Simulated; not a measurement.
# Co9Er3, a composed functional: a self-consistent calculation at fixed positions

Program: an electronic-structure code (development build), plane waves with its own PAW datasets. The cell matches entry 1528476 of the Crystallography Open Database, at 0.978 times its volume per atom.

## Input

Lengths are in Å, energies in eV and positions fractional. Keys for the starting density, mixing and convergence are left out.

```yaml
crystal:
  lattice:
    - [2.59350684, 1.49735896, 8.64427493]
    - [-2.59350684, 1.49735896, 8.64427493]
    - [0.0, -2.99472784, 8.64427493]
  atoms:
    - { symbol: Co, position: [0.56867, 0.09225, 0.56867] }
    - { symbol: Co, position: [0.56867, 0.56867, 0.09225] }
    - { symbol: Co, position: [0.09225, 0.56867, 0.56867] }
    - { symbol: Co, position: [0.43133, 0.90775, 0.43133] }
    - { symbol: Co, position: [0.90775, 0.43133, 0.43133] }
    - { symbol: Co, position: [0.43133, 0.43133, 0.90775] }
    - { symbol: Er, position: [0.13442, 0.13442, 0.13442] }
    - { symbol: Er, position: [0.86558, 0.86558, 0.86558] }
    - { symbol: Co, position: [0.33243, 0.33243, 0.33243] }
    - { symbol: Co, position: [0.66757, 0.66757, 0.66757] }
    - { symbol: Co, position: [0.5, 0.5, 0.5] }
    - { symbol: Er, position: [0.0, 0.0, 0.0] }
kpoints:
  mp_grid: { grid: [4, 4, 4], shift: [0.5, 0.5, 0.5] }
magnetization:
  spin_polarized: false
scf:
  occupations: { method: gaussian, width: 0.0193 }
  lower_state_search: "off"
hamiltonian:
  pseudopotentials: { kind: paw }
  xc: { exchange: { rpw86: 0.2, slater: 0.8 }, correlation: pbesol }
basis:
  ecutwfc: 420
```

## Result

- Free energy: -81166.0866 eV per cell, -6763.8406 eV per atom (its zero depends on the PAW datasets)
- Energy extrapolated to zero smearing: -81166.0687 eV per cell
- Valence electrons: 219
- k-points at the start of the run: 10
- Spin: not polarised

Electrons near each atom are the smooth valence density's integral over a sphere (radii in Å: Co 1.39, Er 1.40). The spheres may overlap, only waves up to 11 Å⁻¹ are summed, and the values aren't ionic charges.

| Atom | Electrons |
|---|---|
| Co 1 | 16.55 |
| Co 2 | 16.55 |
| Co 3 | 16.55 |
| Co 4 | 16.55 |
| Co 5 | 16.55 |
| Co 6 | 16.55 |
| Er 7 | 19.96 |
| Er 8 | 19.96 |
| Co 9 | 16.61 |
| Co 10 | 16.61 |
| Co 11 | 16.34 |
| Er 12 | 19.98 |

Long-wave Fourier components of the smooth valence density, as its integral over the cell times exp(-iG·r), in electrons:

| h k l | d, Å | Re | Im |
|---|---|---|---|
| 1 1 1 | 8.644 | 15.6 | 0.00 |
| 0 0 1 | 4.426 | -16.7 | 0.00 |
| 0 1 0 | 4.426 | -16.7 | 0.00 |
| 1 0 0 | 4.426 | -16.7 | 0.00 |
| 2 2 2 | 4.322 | -11.1 | 0.00 |
| 1 1 0 | 4.245 | 1.14 | 0.00 |
| 0 1 1 | 4.245 | 1.14 | 0.00 |
| 1 0 1 | 4.245 | 1.14 | 0.00 |
| 1 1 2 | 3.692 | -10.4 | 0.00 |
| 1 2 1 | 3.692 | -10.4 | 0.00 |
| 2 1 1 | 3.692 | -10.4 | 0.00 |
| 1 2 2 | 3.396 | -3.08 | 0.00 |
| 2 2 1 | 3.396 | -3.08 | 0.00 |
| 2 1 2 | 3.396 | -3.08 | 0.00 |

This state isn't known to be the ground state.
